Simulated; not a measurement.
# O10Sr2RbTa3, PBE: a self-consistent calculation at fixed positions

Program: an electronic-structure code (development build), plane waves with its own PAW datasets. The cell is a known structure type with other elements put in, then strained and with its atoms displaced. It was generated, and needn't be a real material.

## Input

Lengths are in Å, energies in eV and positions fractional. Keys for the starting density, mixing and convergence are left out.

```yaml
crystal:
  lattice:
    - [3.845276, -0.003412, -0.007601]
    - [-0.003412, 3.849871, 0.021376]
    - [-0.030288, 0.085176, 15.382141]
  atoms:
    - { symbol: O, position: [0.99909, 0.507725, 0.255185] }
    - { symbol: O, position: [0.497749, 0.998393, 0.256561] }
    - { symbol: O, position: [0.000636, 0.502744, 0.743857] }
    - { symbol: O, position: [0.5034, 0.99758, 0.743172] }
    - { symbol: Sr, position: [0.511343, 0.506006, 0.143591] }
    - { symbol: Sr, position: [0.500342, 0.492696, 0.857088] }
    - { symbol: O, position: [0.994476, 0.997574, 0.39801] }
    - { symbol: O, position: [0.997108, 0.998685, 0.603468] }
    - { symbol: Rb, position: [0.498127, 0.500779, 0.499861] }
    - { symbol: Ta, position: [0.000426, 0.998376, 0.282606] }
    - { symbol: Ta, position: [0.993253, 0.998474, 0.71899] }
    - { symbol: O, position: [0.997518, 0.003591, 0.127939] }
    - { symbol: O, position: [0.999018, 0.999703, 0.871942] }
    - { symbol: O, position: [0.996312, 0.507115, 0.000451] }
    - { symbol: O, position: [0.49579, 0.995765, 0.997372] }
    - { symbol: Ta, position: [0.998077, 0.000955, 5.3e-05] }
kpoints:
  mp_grid: { grid: [5, 5, 2], shift: [0.5, 0.0, 0.0] }
magnetization:
  spin_polarized: false
scf:
  occupations: { method: fermi_dirac }
  lower_state_search: "off"
hamiltonian:
  pseudopotentials: { kind: paw }
  xc: pbe
basis:
  ecutwfc: 420
```

## Result

- Free energy: -45848.1770 eV per cell, -2865.5111 eV per atom (its zero depends on the PAW datasets)
- Energy extrapolated to zero smearing: -45848.1770 eV per cell
- Valence electrons: 128
- k-points at the start of the run: 26
- Spin: not polarised

Electrons near each atom are the smooth valence density's integral over a sphere (radii in Å: O 0.95, Sr 1.40, Rb 1.40, Ta 1.40). The spheres may overlap, only waves up to 11 Å⁻¹ are summed, and the values aren't ionic charges.

| Atom | Electrons |
|---|---|
| O 1 | 5.84 |
| O 2 | 5.84 |
| O 3 | 5.85 |
| O 4 | 5.85 |
| Sr 5 | 8.10 |
| Sr 6 | 8.10 |
| O 7 | 5.74 |
| O 8 | 5.74 |
| Rb 9 | 7.44 |
| Ta 10 | 12.26 |
| Ta 11 | 12.30 |
| O 12 | 5.75 |
| O 13 | 5.75 |
| O 14 | 5.88 |
| O 15 | 5.88 |
| Ta 16 | 12.39 |

Long-wave Fourier components of the smooth valence density, as its integral over the cell times exp(-iG·r), in electrons:

| h k l | d, Å | Re | Im |
|---|---|---|---|
| 0 0 1 | 15.381 | 20.5 | 0.13 |
| 0 0 2 | 7.691 | -14.5 | 0.26 |
| 0 0 3 | 5.127 | 10.2 | 0.07 |
| 0 1 0 | 3.850 | 27.7 | 0.95 |
| 0 0 4 | 3.845 | 25.5 | 0.46 |
| 1 0 0 | 3.845 | 27.7 | 1.22 |
| 0 1 1 | 3.744 | 2.14 | 0.22 |
| 1 0 -1 | 3.734 | 1.91 | 0.24 |
| 1 0 1 | 3.727 | 1.74 | 0.17 |
| 0 1 -1 | 3.725 | 1.23 | -0.13 |
| 0 1 2 | 3.458 | -6.00 | 0.11 |
| 1 0 -2 | 3.445 | -6.74 | -0.16 |
| 1 0 2 | 3.434 | -5.77 | -0.49 |
| 0 1 -2 | 3.427 | -6.49 | -0.53 |

This state isn't known to be the ground state.
